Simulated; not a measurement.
# Os2Si2Sm, PBE: a self-consistent calculation at fixed positions

Program: an electronic-structure code (development build), plane waves with its own PAW datasets. The cell is strained, with displaced atoms. It was generated, and needn't be a real material.

## Input

Lengths are in Å, energies in eV and positions fractional. Keys for the starting density, mixing and convergence are left out.

```yaml
crystal:
  lattice:
    - [-0.01629, 4.18684, -0.025465]
    - [4.162162, -0.01629, 0.022219]
    - [2.046662, 2.115386, -4.945148]
  atoms:
    - { symbol: Os, position: [0.748572, 0.310784, 0.522062] }
    - { symbol: Os, position: [0.238978, 0.696406, 0.522077] }
    - { symbol: Si, position: [0.422026, 0.397061, 0.186312] }
    - { symbol: Si, position: [0.585067, 0.63725, 0.779118] }
    - { symbol: Sm, position: [0.994707, 0.015143, 0.014968] }
kpoints:
  mp_grid: { grid: [5, 5, 4], shift: [0.0, 0.5, 0.0] }
magnetization:
  spin_polarized: false
scf:
  occupations: { method: fermi_dirac }
  lower_state_search: "off"
hamiltonian:
  pseudopotentials: { kind: paw }
  xc: pbe
basis:
  ecutwfc: 420
```

## Result

- Free energy: -32281.9401 eV per cell, -6456.3880 eV per atom (its zero depends on the PAW datasets)
- Energy extrapolated to zero smearing: -32281.5728 eV per cell
- Valence electrons: 56
- k-points at the start of the run: 51
- Spin: not polarised

Electrons near each atom are the smooth valence density's integral over a sphere (radii in Å: Os 1.40, Si 1.40, Sm 1.40). The spheres may overlap, only waves up to 11 Å⁻¹ are summed, and the values aren't ionic charges.

| Atom | Electrons |
|---|---|
| Os 1 | 14.97 |
| Os 2 | 14.95 |
| Si 3 | 3.82 |
| Si 4 | 4.33 |
| Sm 5 | 13.76 |

Long-wave Fourier components of the smooth valence density, as the integral over the cell of the density times exp(-iG·r), in electrons:

| h k l | d, Å | Re | Im |
|---|---|---|---|
| 0 0 1 | 4.943 | -11.7 | 2.59 |
| 1 0 1 | 3.872 | 7.32 | -0.83 |
| 0 1 0 | 3.850 | -0.03 | -0.54 |
| 1 0 0 | 3.838 | 8.05 | 0.46 |
| 0 1 1 | 3.821 | 15.0 | -3.30 |
| 1 -1 0 | 2.963 | -6.40 | 0.23 |
| 1 1 1 | 2.940 | -5.88 | 0.68 |
| 1 0 2 | 2.605 | 8.30 | -1.14 |
| 0 1 -1 | 2.597 | 13.3 | 0.53 |
| 1 0 -1 | 2.574 | 6.98 | 0.83 |
| 0 1 2 | 2.570 | 2.09 | -0.41 |
| 1 -1 1 | 2.560 | 21.5 | -0.81 |
| 1 1 2 | 2.528 | 20.4 | -5.26 |
| 1 1 0 | 2.526 | 21.1 | -0.30 |

This state isn't known to be the ground state. Spin polarisation was switched off, and a magnetic state may lie much lower.
